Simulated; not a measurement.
# IrCe, PBE: a self-consistent calculation at fixed positions

Program: an electronic-structure code (development build), plane waves with its own PAW datasets. The cell is a known structure type with other elements put in, then strained and with its atoms displaced. It was generated, and needn't be a real material.

## Input

Lengths are in Å, energies in eV and positions fractional. Keys for the starting density, mixing and convergence are left out.

```yaml
crystal:
  lattice:
    - [3.517326, 0.024339, 0.043685]
    - [0.024339, 3.537084, -0.027326]
    - [0.043685, -0.027326, 3.544863]
  atoms:
    - { symbol: Ir, position: [0.991928, 0.002613, 0.010872] }
    - { symbol: Ce, position: [0.51198, 0.512218, 0.496649] }
kpoints:
  mp_grid: { grid: [5, 5, 5], shift: [0.5, 0.0, 0.0] }
magnetization:
  spin_polarized: true
scf:
  occupations: { method: fermi_dirac }
hamiltonian:
  pseudopotentials: { kind: paw }
  xc: pbe
basis:
  ecutwfc: 420
```

## Result

- Free energy: -18512.2055 eV per cell, -9256.1027 eV per atom (its zero depends on the PAW datasets)
- Energy extrapolated to zero smearing: -18512.1251 eV per cell
- Valence electrons: 29
- k-points at the start of the run: 63
- Spin: collinear
- Total spin moment of the cell: about 0.5 μB

Electrons near each atom are the smooth valence density's integral over a sphere (radii in Å: Ir 1.40, Ce 1.40). The spheres may overlap, only waves up to 11 Å⁻¹ are summed, and the values aren't ionic charges. The spin moments are the program's own, from other spheres that don't overlap.

| Atom | Electrons | Spin moment, μB |
|---|---|---|
| Ir 1 | 15.90 | -0.06 |
| Ce 2 | 9.45 | 0.46 |

Long-wave Fourier components of the smooth valence density, as its integral over the cell times exp(-iG·r), in electrons:

| h k l | d, Å | Re | Im |
|---|---|---|---|
| 0 0 1 | 3.544 | 5.66 | -0.93 |
| 0 1 0 | 3.537 | 5.70 | 0.27 |
| 1 0 0 | 3.516 | 5.65 | 1.04 |
| 1 0 1 | 2.528 | 11.4 | -0.32 |
| 0 1 -1 | 2.523 | 11.4 | 0.12 |
| 1 1 0 | 2.511 | 11.2 | -0.20 |
| 0 1 1 | 2.484 | 11.1 | -0.85 |
| 1 -1 0 | 2.476 | 11.0 | 0.54 |
| 1 0 -1 | 2.466 | 10.9 | 0.66 |
| 1 -1 1 | 2.058 | 4.18 | -0.05 |
| 1 1 1 | 2.055 | 4.18 | 0.02 |
| 1 1 -1 | 2.042 | 4.15 | 0.89 |
| 1 -1 -1 | 2.003 | 4.02 | 0.79 |
| 0 0 2 | 1.772 | 5.05 | -0.57 |

This state isn't known to be the ground state. An open f shell has many self-consistent states, and a run often ends in a higher one.
